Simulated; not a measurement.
# TiKCl3, a composed functional: a self-consistent calculation at fixed positions

Program: an electronic-structure code (development build), plane waves with its own PAW datasets. The cell is a known structure type with other elements put in, at an estimated volume. It was generated, and needn't be a real material.

## Input

Lengths are in Å, energies in eV and positions fractional. Keys for the starting density, mixing and convergence are left out.

```yaml
crystal:
  lattice:
    - [4.78097584, 0.0, 0.0]
    - [0.0, 4.78097584, 0.0]
    - [0.0, 0.0, 4.78097584]
  atoms:
    - { symbol: Ti, position: [0.0, 0.0, 0.0] }
    - { symbol: K, position: [0.5, 0.5, 0.5] }
    - { symbol: Cl, position: [0.5, 0.0, 0.0] }
    - { symbol: Cl, position: [0.0, 0.5, 0.0] }
    - { symbol: Cl, position: [0.0, 0.0, 0.5] }
kpoints:
  mp_grid: { grid: [2, 2, 2], shift: [0, 0, 0] }
magnetization:
  spin_polarized: false
scf:
  occupations: { method: fermi_dirac, width: 0.0315 }
hamiltonian:
  pseudopotentials: { kind: paw }
  xc: { preset: r2scan0, exx: 0.294 }
basis:
  ecutwfc: 500
```

## Result

The hybrid ran on the mesh above. Its free energy and density were then corrected to a 4×4×4 mesh, by adding the change that an r2SCAN run showed between the two meshes.

- Free energy: -7303.2973 eV per cell, -1460.6595 eV per atom (its zero depends on the PAW datasets)
- Valence electrons: 42
- k-points at the start of the run: 4
- Spin: not polarised

Electrons near each atom are the smooth valence density's integral over a sphere (radii in Å: Ti 1.40, K 1.40, Cl 1.28). The spheres may overlap, only waves up to 11 Å⁻¹ are summed, and the values aren't ionic charges.

| Atom | Electrons |
|---|---|
| Ti 1 | 11.07 |
| K 2 | 7.80 |
| Cl 3 | 6.37 |
| Cl 4 | 6.37 |
| Cl 5 | 6.37 |

Long-wave Fourier components of the smooth valence density, as its integral over the cell times exp(-iG·r), in electrons:

| h k l | d, Å | Re | Im |
|---|---|---|---|
| 0 0 1 | 4.781 | 8.07 | 0.00 |
| 0 1 0 | 4.781 | 8.07 | 0.00 |
| 1 0 0 | 4.781 | 8.07 | 0.00 |
| 0 1 1 | 3.381 | 9.31 | 0.00 |
| 0 1 -1 | 3.381 | 9.31 | 0.00 |
| 1 0 1 | 3.381 | 9.31 | 0.00 |
| 1 0 -1 | 3.381 | 9.31 | 0.00 |
| 1 1 0 | 3.381 | 9.31 | 0.00 |
| 1 -1 0 | 3.381 | 9.31 | 0.00 |
| 1 1 1 | 2.760 | -7.16 | 0.00 |
| 1 1 -1 | 2.760 | -7.16 | 0.00 |
| 1 -1 1 | 2.760 | -7.16 | 0.00 |
| 1 -1 -1 | 2.760 | -7.16 | 0.00 |
| 0 0 2 | 2.390 | 16.8 | 0.00 |

A later search on this cell and these settings reached a state 58 meV per atom lower, so the state above isn't the ground state.
